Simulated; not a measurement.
# B2La2N2Pd2, PBE: a self-consistent calculation at fixed positions

Program: an electronic-structure code (development build), plane waves with its own PAW datasets. The cell is a known structure type with other elements put in, then strained and with its atoms displaced. It was generated, and needn't be a real material.

## Input

Lengths are in Å, energies in eV and positions fractional. Keys for the starting density, mixing and convergence are left out.

```yaml
crystal:
  lattice:
    - [3.607262, -0.008137, -0.037621]
    - [-0.008137, 3.693967, 0.017237]
    - [-0.077057, 0.035306, 7.708035]
  atoms:
    - { symbol: B, position: [0.744084, 0.737293, 0.444637] }
    - { symbol: B, position: [0.233417, 0.248807, 0.564464] }
    - { symbol: La, position: [0.240936, 0.253359, 0.175196] }
    - { symbol: La, position: [0.767313, 0.74312, 0.825925] }
    - { symbol: "N", position: [0.749293, 0.745369, 0.187245] }
    - { symbol: "N", position: [0.239731, 0.251484, 0.831296] }
    - { symbol: Pd, position: [0.747194, 0.267005, 0.502065] }
    - { symbol: Pd, position: [0.251465, 0.7437, 0.501939] }
kpoints:
  mp_grid: { grid: [5, 5, 3], shift: [0.5, 0.5, 0.5] }
magnetization:
  spin_polarized: false
scf:
  occupations: { method: fermi_dirac }
  lower_state_search: "off"
hamiltonian:
  pseudopotentials: { kind: paw }
  xc: pbe
basis:
  ecutwfc: 420
```

## Result

- Free energy: -27524.0106 eV per cell, -3440.5013 eV per atom (its zero depends on the PAW datasets)
- Energy extrapolated to zero smearing: -27523.9674 eV per cell
- Valence electrons: 74
- k-points at the start of the run: 38
- Spin: not polarised

Electrons near each atom are the smooth valence density's integral over a sphere (radii in Å: B 1.15, La 1.40, N 1.02, Pd 1.40). The spheres may overlap, only waves up to 11 Å⁻¹ are summed, and the values aren't ionic charges.

| Atom | Electrons |
|---|---|
| B 1 | 4.25 |
| B 2 | 4.08 |
| La 3 | 8.37 |
| La 4 | 8.37 |
| N 5 | 4.74 |
| N 6 | 4.74 |
| Pd 7 | 18.84 |
| Pd 8 | 18.81 |

Long-wave Fourier components of the smooth valence density, as its integral over the cell times exp(-iG·r), in electrons:

| h k l | d, Å | Re | Im |
|---|---|---|---|
| 0 0 1 | 7.707 | -25.8 | 0.30 |
| 0 0 2 | 3.853 | 18.2 | -0.23 |
| 0 1 0 | 3.694 | -2.61 | 0.06 |
| 1 0 0 | 3.607 | 0.89 | -0.01 |
| 0 1 1 | 3.343 | 1.12 | -0.47 |
| 0 1 -1 | 3.319 | 2.37 | -0.47 |
| 1 0 -1 | 3.292 | 1.25 | -0.93 |
| 1 0 1 | 3.241 | 0.22 | 0.10 |
| 0 1 2 | 2.679 | -3.30 | -0.44 |
| 1 0 -2 | 2.660 | 1.14 | -0.66 |
| 0 1 -2 | 2.654 | 0.38 | -0.36 |
| 1 0 2 | 2.607 | -2.22 | -0.22 |
| 1 -1 0 | 2.586 | -6.15 | -0.78 |
| 1 1 0 | 2.575 | 6.18 | -1.06 |

This state isn't known to be the ground state.
